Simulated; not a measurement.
# Tm2Pb6, a composed functional: a self-consistent calculation at fixed positions

Program: an electronic-structure code (development build), plane waves with its own PAW datasets. The cell is a slab in vacuum. It was generated, and needn't be a real material.

## Input

Lengths are in Å, energies in eV and positions fractional. Keys for the starting density, mixing and convergence are left out.

```yaml
crystal:
  lattice:
    - [4.824802, 0.0, 0.0]
    - [-0.112734, 4.752717, 0.0]
    - [0.0, 0.0, 24.13704235]
  atoms:
    - { symbol: Tm, position: [0.007625, 0.982593, 0.35215582] }
    - { symbol: Tm, position: [0.942639, 0.11864, 0.54621977] }
    - { symbol: Pb, position: [0.48787, 0.512319, 0.35368888] }
    - { symbol: Pb, position: [0.470862, 0.520092, 0.53771672] }
    - { symbol: Pb, position: [0.970906, 0.547191, 0.45408786] }
    - { symbol: Pb, position: [0.889811, 0.571204, 0.6400474] }
    - { symbol: Pb, position: [0.492264, 0.054943, 0.44560841] }
    - { symbol: Pb, position: [0.443984, 0.047806, 0.64784418] }
kpoints:
  mp_grid: { grid: [4, 4, 1], shift: [0.5, 0.5, 0.0] }
magnetization:
  spin_polarized: false
scf:
  occupations: { method: fermi_dirac }
  lower_state_search: "off"
hamiltonian:
  pseudopotentials: { kind: paw }
  xc: { exchange: pbe, correlation: lyp }
efield:
  axis: 3
  dipole_correction: true
  amplitude: -0.283
basis:
  ecutwfc: 420
```

## Result

- Free energy: -97148.4081 eV per cell, -12143.5510 eV per atom (its zero depends on the PAW datasets)
- Energy extrapolated to zero smearing: -97148.0190 eV per cell
- Valence electrons: 130
- k-points at the start of the run: 8
- Spin: not polarised

Electrons near each atom are the smooth valence density's integral over a sphere (radii in Å: Tm 1.40, Pb 1.40). The spheres may overlap, only waves up to 11 Å⁻¹ are summed, and the values aren't ionic charges.

| Atom | Electrons |
|---|---|
| Tm 1 | 20.84 |
| Tm 2 | 20.97 |
| Pb 3 | 12.11 |
| Pb 4 | 12.18 |
| Pb 5 | 12.17 |
| Pb 6 | 12.05 |
| Pb 7 | 12.16 |
| Pb 8 | 11.99 |

Long-wave Fourier components of the smooth valence density, as its integral over the cell times exp(-iG·r), in electrons:

| h k l | d, Å | Re | Im |
|---|---|---|---|
| 0 0 1 | 24.137 | -101 | -6.24 |
| 0 0 2 | 12.069 | 36.0 | 5.72 |
| 0 0 3 | 8.046 | 16.6 | 2.41 |
| 0 0 4 | 6.034 | -25.9 | -12.4 |
| 0 0 5 | 4.827 | 0.48 | 17.1 |
| 1 0 0 | 4.823 | 14.1 | 7.71 |
| 0 1 0 | 4.753 | 12.4 | -7.85 |
| 1 0 1 | 4.730 | -16.2 | -12.2 |
| 1 0 -1 | 4.730 | -6.63 | -1.89 |
| 0 1 1 | 4.663 | -3.53 | 3.92 |
| 0 1 -1 | 4.663 | -12.4 | 13.7 |
| 1 0 2 | 4.479 | 11.8 | 8.83 |
| 1 0 -2 | 4.479 | -1.78 | 1.79 |
| 0 1 2 | 4.422 | -8.90 | -4.98 |

This state isn't known to be the ground state.
